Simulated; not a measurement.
# TbRhIn5, PBE +U: a self-consistent calculation at fixed positions

Program: an electronic-structure code (development build), plane waves with its own PAW datasets. The cell is disordered. It was generated, and needn't be a real material.

## Input

Lengths are in Å, energies in eV and positions fractional. Keys for the starting density, mixing and convergence are left out.

```yaml
crystal:
  lattice:
    - [5.716504, 0.000475, 0.457539]
    - [0.220583, 5.150039, -0.174239]
    - [0.177927, 0.774962, 6.067169]
  atoms:
    - { symbol: Tb, position: [0.655382, 0.340899, 0.891962] }
    - { symbol: Rh, position: [0.965014, 0.026986, 0.542699] }
    - { symbol: In, position: [0.182335, 0.516171, 0.558908] }
    - { symbol: In, position: [0.326875, 0.853959, 0.864287] }
    - { symbol: In, position: [0.458828, 0.028102, 0.409] }
    - { symbol: In, position: [0.134406, 0.264981, 0.116901] }
    - { symbol: In, position: [0.824052, 0.678235, 0.251809] }
kpoints:
  mp_grid: { grid: [3, 4, 3], shift: [0.5, 0.0, 0.5] }
magnetization:
  spin_polarized: false
scf:
  occupations: { method: fermi_dirac, width: 0.088 }
hamiltonian:
  pseudopotentials: { kind: paw }
  xc: pbe
  hubbard:
    projectors: all-electron-ortho-atomic
    sites: [{ species: Tb, l: f, u_eff: 4.77 }]
basis:
  ecutwfc: 420
```

## Result

- Free energy: -44329.4920 eV per cell, -6332.7846 eV per atom (its zero depends on the PAW datasets)
- Energy extrapolated to zero smearing: -44329.4126 eV per cell
- Valence electrons: 101
- k-points at the start of the run: 19
- Spin: not polarised

Electrons near each atom are the smooth valence density's integral over a sphere (radii in Å: Tb 1.40, Rh 1.40, In 1.40). The spheres may overlap, only waves up to 11 Å⁻¹ are summed, and the values aren't ionic charges.

| Atom | Electrons |
|---|---|
| Tb 1 | 16.73 |
| Rh 2 | 16.08 |
| In 3 | 11.49 |
| In 4 | 11.51 |
| In 5 | 11.50 |
| In 6 | 11.57 |
| In 7 | 11.48 |

Eigenvalues of the Hubbard occupation matrices (for one spin):

- Tb 1 4f: 0.01 0.01 0.20 1.00 1.00 1.00 1.00

Long-wave Fourier components of the smooth valence density, as the integral over the cell of the density times exp(-iG·r), in electrons:

| h k l | d, Å | Re | Im |
|---|---|---|---|
| 0 0 1 | 6.058 | -6.12 | 2.05 |
| 1 0 0 | 5.699 | 6.57 | -4.27 |
| 0 1 0 | 5.132 | 6.58 | -8.90 |
| 1 0 1 | 4.387 | -9.24 | -1.51 |
| 0 1 1 | 4.103 | -11.1 | -9.34 |
| 1 0 -1 | 3.949 | -16.3 | 12.1 |
| 1 1 0 | 3.872 | 1.76 | -4.70 |
| 1 -1 0 | 3.758 | -3.45 | -5.60 |
| 0 1 -1 | 3.752 | -16.9 | -7.62 |
| 1 1 1 | 3.491 | 4.19 | 14.5 |
| 1 -1 1 | 3.197 | -5.08 | -25.0 |
| 1 -1 -1 | 3.189 | -5.21 | -0.72 |
| 1 1 -1 | 3.074 | 5.93 | -42.4 |
| 0 0 2 | 3.029 | 12.7 | 7.75 |

This state isn't known to be the ground state. Spin polarisation was switched off, and a magnetic state may lie much lower.
